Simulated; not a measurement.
# Sc8Br16, RPBE: a self-consistent calculation at fixed positions

Program: an electronic-structure code (development build), plane waves with its own PAW datasets. The cell is disordered. It was generated, and needn't be a real material.

## Input

Lengths are in Å, energies in eV and positions fractional. Keys for the starting density, mixing and convergence are left out.

```yaml
crystal:
  lattice:
    - [9.149694, 0.32482, -0.218611]
    - [-0.494511, 9.307247, -0.2249]
    - [-1.133316, -0.135488, 8.698516]
  atoms:
    - { symbol: Sc, position: [0.564007, 0.879676, 0.656342] }
    - { symbol: Sc, position: [0.271783, 0.093506, 0.480066] }
    - { symbol: Sc, position: [0.384222, 0.602272, 0.074389] }
    - { symbol: Sc, position: [0.520028, 0.945745, 0.240669] }
    - { symbol: Sc, position: [0.38383, 0.227471, 0.99104] }
    - { symbol: Sc, position: [0.864485, 0.765278, 0.29099] }
    - { symbol: Sc, position: [0.919299, 0.242419, 0.358188] }
    - { symbol: Sc, position: [0.998235, 0.521721, 0.952931] }
    - { symbol: Br, position: [0.137388, 0.319837, 0.705569] }
    - { symbol: Br, position: [0.839712, 0.6674, 0.641115] }
    - { symbol: Br, position: [0.22252, 0.772371, 0.326788] }
    - { symbol: Br, position: [0.085793, 0.543856, 0.479733] }
    - { symbol: Br, position: [0.323016, 0.894557, 0.894008] }
    - { symbol: Br, position: [0.140154, 0.021869, 0.117415] }
    - { symbol: Br, position: [0.646074, 0.442907, 0.729794] }
    - { symbol: Br, position: [0.593035, 0.238149, 0.45748] }
    - { symbol: Br, position: [0.887301, 0.933227, 0.865232] }
    - { symbol: Br, position: [0.840627, 0.202619, 0.706717] }
    - { symbol: Br, position: [0.3522, 0.559484, 0.703151] }
    - { symbol: Br, position: [0.581974, 0.612581, 0.41235] }
    - { symbol: Br, position: [0.333693, 0.410394, 0.364099] }
    - { symbol: Br, position: [0.731568, 0.314849, 0.027551] }
    - { symbol: Br, position: [0.10659, 0.831175, 0.623153] }
    - { symbol: Br, position: [0.688064, 0.688252, 0.947577] }
kpoints:
  mp_grid: { grid: [2, 2, 2], shift: [0.0, 0.0, 0.5] }
magnetization:
  spin_polarized: false
scf:
  occupations: { method: cold, width: 0.0201 }
  lower_state_search: "off"
hamiltonian:
  pseudopotentials: { kind: paw }
  xc: rpbe
basis:
  ecutwfc: 420
```

## Result

- Free energy: -61754.0600 eV per cell, -2573.0858 eV per atom (its zero depends on the PAW datasets)
- Energy extrapolated to zero smearing: -61754.0609 eV per cell
- Valence electrons: 200
- k-points at the start of the run: 4
- Spin: not polarised

Electrons near each atom are the smooth valence density's integral over a sphere (radii in Å: Sc 1.40, Br 1.40). The spheres may overlap, only waves up to 11 Å⁻¹ are summed, and the values aren't ionic charges.

| Atom | Electrons |
|---|---|
| Sc 1 | 9.09 |
| Sc 2 | 9.16 |
| Sc 3 | 9.16 |
| Sc 4 | 9.18 |
| Sc 5 | 9.13 |
| Sc 6 | 9.11 |
| Sc 7 | 9.09 |
| Sc 8 | 9.10 |
| Br 9 | 6.05 |
| Br 10 | 6.08 |
| Br 11 | 6.04 |
| Br 12 | 6.06 |
| Br 13 | 6.02 |
| Br 14 | 6.01 |
| Br 15 | 6.05 |
| Br 16 | 6.01 |
| Br 17 | 6.02 |
| Br 18 | 6.00 |
| Br 19 | 6.02 |
| Br 20 | 6.03 |
| Br 21 | 6.03 |
| Br 22 | 6.02 |
| Br 23 | 6.05 |
| Br 24 | 6.03 |

Long-wave Fourier components of the smooth valence density, as its integral over the cell times exp(-iG·r), in electrons:

| h k l | d, Å | Re | Im |
|---|---|---|---|
| 0 1 0 | 9.316 | -5.52 | 9.66 |
| 1 0 0 | 9.048 | -6.39 | -6.38 |
| 0 0 1 | 8.664 | -8.75 | 1.71 |
| 1 0 -1 | 6.803 | 2.89 | -4.03 |
| 1 -1 0 | 6.564 | -1.36 | -2.47 |
| 0 1 -1 | 6.460 | -5.24 | 9.43 |
| 1 1 0 | 6.419 | -8.23 | -7.14 |
| 0 1 1 | 6.235 | -3.86 | -5.84 |
| 1 0 1 | 5.826 | -11.7 | 4.41 |
| 1 1 -1 | 5.523 | 0.49 | 1.21 |
| 1 -1 -1 | 5.465 | 3.19 | -3.59 |
| 1 -1 1 | 5.027 | -0.16 | -1.08 |
| 1 1 1 | 4.857 | 4.32 | -0.33 |
| 0 2 0 | 4.658 | -8.52 | -0.07 |

This state isn't known to be the ground state.
